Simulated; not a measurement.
# Ba3Sb3Na3, r2SCAN: a self-consistent calculation at fixed positions

Program: an electronic-structure code (development build), plane waves with its own PAW datasets. The cell is a known structure type with other elements put in, then strained and with its atoms displaced. It was generated, and needn't be a real material.

## Input

Lengths are in Å, energies in eV and positions fractional. Keys for the starting density, mixing and convergence are left out.

```yaml
crystal:
  lattice:
    - [4.344623, 7.3794, -0.055394]
    - [-4.25288, 7.326432, -0.067343]
    - [0.007081, -0.041993, 4.99582]
  atoms:
    - { symbol: Ba, position: [0.427825, 0.588246, 0.985556] }
    - { symbol: Ba, position: [0.601632, 0.979489, 0.999968] }
    - { symbol: Ba, position: [0.006066, 0.394281, 0.983505] }
    - { symbol: Sb, position: [0.006377, 0.999847, 0.998654] }
    - { symbol: Na, position: [0.236446, 0.007719, 0.504204] }
    - { symbol: Na, position: [0.017099, 0.747764, 0.488638] }
    - { symbol: Na, position: [0.754252, 0.240693, 0.483293] }
    - { symbol: Sb, position: [0.666018, 0.672647, 0.509163] }
    - { symbol: Sb, position: [0.334059, 0.33335, 0.504264] }
kpoints:
  mp_grid: { grid: [3, 3, 4], shift: [0.0, 0.5, 0.0] }
magnetization:
  spin_polarized: false
scf:
  occupations: { method: fermi_dirac, width: 0.0374 }
  lower_state_search: "off"
hamiltonian:
  pseudopotentials: { kind: paw }
  xc: r2scan
basis:
  ecutwfc: 500
```

## Result

- Free energy: -41866.0356 eV per cell, -4651.7817 eV per atom (its zero depends on the PAW datasets)
- Energy extrapolated to zero smearing: -41866.0356 eV per cell
- Valence electrons: 102
- k-points at the start of the run: 19
- Spin: not polarised

Electrons near each atom are the smooth valence density's integral over a sphere (radii in Å: Ba 1.40, Sb 1.40, Na 1.40). The spheres may overlap, only waves up to 11 Å⁻¹ are summed, and the values aren't ionic charges.

| Atom | Electrons |
|---|---|
| Ba 1 | 7.35 |
| Ba 2 | 7.35 |
| Ba 3 | 7.36 |
| Sb 4 | 13.20 |
| Na 5 | 8.28 |
| Na 6 | 8.26 |
| Na 7 | 8.26 |
| Sb 8 | 13.22 |
| Sb 9 | 13.18 |

Long-wave Fourier components of the smooth valence density, as the integral over the cell of the density times exp(-iG·r), in electrons:

| h k l | d, Å | Re | Im |
|---|---|---|---|
| 1 0 0 | 7.462 | 3.44 | -0.48 |
| 0 1 0 | 7.382 | 3.94 | 0.17 |
| 1 1 0 | 7.352 | 3.52 | -1.61 |
| 0 0 1 | 4.995 | -16.6 | 1.23 |
| 1 -1 0 | 4.298 | 21.9 | -2.08 |
| 2 1 0 | 4.281 | 21.0 | 2.49 |
| 1 2 0 | 4.235 | 19.5 | -4.94 |
| 1 1 -1 | 4.164 | 9.41 | -0.72 |
| 1 0 -1 | 4.162 | 9.86 | 1.81 |
| 0 1 -1 | 4.158 | 11.5 | 1.40 |
| 1 0 1 | 4.140 | 11.5 | 0.22 |
| 0 1 1 | 4.116 | 10.5 | -0.72 |
| 1 1 1 | 4.100 | 12.1 | -3.07 |
| 2 0 0 | 3.731 | 1.94 | -4.40 |

This state isn't known to be the ground state.
